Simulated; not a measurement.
# BeF6RhRb2, PBE with spin-orbit coupling: a self-consistent calculation at fixed positions

Program: an electronic-structure code (development build), plane waves with its own PAW datasets. The cell is a known structure type with other elements put in, at an estimated volume. It was generated, and needn't be a real material.

## Input

Lengths are in Å, energies in eV and positions fractional. Keys for the starting density, mixing and convergence are left out.

```yaml
crystal:
  lattice:
    - [0.0, 4.247018, 4.247018]
    - [4.247018, 0.0, 4.247018]
    - [4.247018, 4.247018, 0.0]
  atoms:
    - { symbol: Be, position: [0.5, 0.5, 0.5] }
    - { symbol: F, position: [0.776, 0.224, 0.224] }
    - { symbol: F, position: [0.224, 0.776, 0.224] }
    - { symbol: F, position: [0.224, 0.776, 0.776] }
    - { symbol: F, position: [0.776, 0.224, 0.776] }
    - { symbol: F, position: [0.224, 0.224, 0.776] }
    - { symbol: F, position: [0.776, 0.776, 0.224] }
    - { symbol: Rh, position: [0.0, 0.0, 0.0] }
    - { symbol: Rb, position: [0.25, 0.25, 0.25] }
    - { symbol: Rb, position: [0.75, 0.75, 0.75] }
kpoints:
  mp_grid: { grid: [4, 4, 4], shift: [0.0, 0.0, 0.0] }
magnetization:
  noncollinear: true
  spin_orbit: true
scf:
  occupations: { method: fermi_dirac, width: 0.042 }
hamiltonian:
  pseudopotentials: { kind: paw_fr }
  xc: pbe
basis:
  ecutwfc: 420
```

## Result

- Free energy: -17884.6250 eV per cell, -1788.4625 eV per atom (its zero depends on the PAW datasets)
- Energy extrapolated to zero smearing: -17884.6161 eV per cell
- Valence electrons: 79
- k-points at the start of the run: 8
- Spin: spinor wavefunctions, with every site's spin moment under 0.01 μB

Electrons near each atom are the smooth valence density's integral over a sphere (radii in Å: Be 1.31, F 0.96, Rh 1.40, Rb 1.40). The spheres may overlap, only waves up to 11 Å⁻¹ are summed, and the values aren't ionic charges.

| Atom | Electrons |
|---|---|
| Be 1 | 0.95 |
| F 2 | 6.73 |
| F 3 | 6.73 |
| F 4 | 6.73 |
| F 5 | 6.73 |
| F 6 | 6.73 |
| F 7 | 6.73 |
| Rh 8 | 17.41 |
| Rb 9 | 7.47 |
| Rb 10 | 7.47 |

Long-wave Fourier components of the smooth valence density, as its integral over the cell times exp(-iG·r), in electrons:

| h k l | d, Å | Re | Im |
|---|---|---|---|
| 0 0 1 | 4.904 | 19.2 | 0.00 |
| 0 1 0 | 4.904 | 19.2 | 0.00 |
| 1 0 0 | 4.904 | 19.2 | 0.00 |
| 1 1 1 | 4.904 | 19.2 | 0.00 |
| 0 1 1 | 4.247 | 15.3 | 0.00 |
| 1 0 1 | 4.247 | 15.3 | 0.00 |
| 1 1 0 | 4.247 | 15.3 | 0.00 |
| 0 1 -1 | 3.003 | 9.41 | 0.00 |
| 1 0 -1 | 3.003 | 9.41 | 0.00 |
| 1 1 2 | 3.003 | 9.41 | 0.00 |
| 1 2 1 | 3.003 | 9.41 | 0.00 |
| 1 -1 0 | 3.003 | 9.41 | 0.00 |
| 2 1 1 | 3.003 | 9.41 | 0.00 |
| 0 1 2 | 2.561 | 7.59 | 0.00 |

A later search on this cell and these settings reached a state 5.6 meV per atom lower, so the state above isn't the ground state.
